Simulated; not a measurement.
# La2S2O2, PBE: a self-consistent calculation at fixed positions

Program: an electronic-structure code (development build), plane waves with its own PAW datasets. The cell is a known structure type with other elements put in, at an estimated volume. It was generated, and needn't be a real material.

## Input

Lengths are in Å, energies in eV and positions fractional. Keys for the starting density, mixing and convergence are left out.

```yaml
crystal:
  lattice:
    - [3.982879, 0.0, 0.0]
    - [0.0, 3.982879, 0.0]
    - [0.0, 0.0, 7.121253]
  atoms:
    - { symbol: La, position: [0.25, 0.25, 0.18833] }
    - { symbol: La, position: [0.75, 0.75, 0.81167] }
    - { symbol: S, position: [0.25, 0.25, 0.63272] }
    - { symbol: S, position: [0.75, 0.75, 0.36728] }
    - { symbol: O, position: [0.75, 0.25, 0.0] }
    - { symbol: O, position: [0.25, 0.75, 0.0] }
kpoints:
  mp_grid: { grid: [5, 5, 3], shift: [0.5, 0.5, 0.5] }
magnetization:
  spin_polarized: false
scf:
  occupations: { method: fermi_dirac, width: 0.0295 }
  lower_state_search: "off"
hamiltonian:
  pseudopotentials: { kind: paw }
  xc: pbe
basis:
  ecutwfc: 420
```

## Result

- Free energy: -15447.8285 eV per cell, -2574.6381 eV per atom (its zero depends on the PAW datasets)
- Energy extrapolated to zero smearing: -15447.8178 eV per cell
- Valence electrons: 46
- k-points at the start of the run: 12
- Spin: not polarised

Electrons near each atom are the smooth valence density's integral over a sphere (radii in Å: La 1.40, S 1.32, O 0.95). The spheres may overlap, only waves up to 11 Å⁻¹ are summed, and the values aren't ionic charges.

| Atom | Electrons |
|---|---|
| La 1 | 8.27 |
| La 2 | 8.27 |
| S 3 | 5.14 |
| S 4 | 5.14 |
| O 5 | 5.66 |
| O 6 | 5.66 |

Long-wave Fourier components of the smooth valence density, as the integral over the cell of the density times exp(-iG·r), in electrons:

| h k l | d, Å | Re | Im |
|---|---|---|---|
| 0 0 1 | 7.121 | 11.3 | 0.00 |
| 0 0 2 | 3.561 | 1.89 | 0.00 |
| 0 1 1 | 3.476 | -4.49 | 0.00 |
| 0 1 -1 | 3.476 | 4.49 | 0.00 |
| 1 0 1 | 3.476 | -4.49 | 0.00 |
| 1 0 -1 | 3.476 | 4.49 | 0.00 |
| 1 1 0 | 2.816 | -3.15 | 0.00 |
| 1 -1 0 | 2.816 | 3.15 | 0.00 |
| 0 1 2 | 2.655 | -8.57 | 0.00 |
| 0 1 -2 | 2.655 | 8.57 | 0.00 |
| 1 0 2 | 2.655 | -8.57 | 0.00 |
| 1 0 -2 | 2.655 | 8.57 | 0.00 |
| 1 1 1 | 2.619 | 8.46 | 0.00 |
| 1 1 -1 | 2.619 | 8.46 | 0.00 |

This state isn't known to be the ground state.
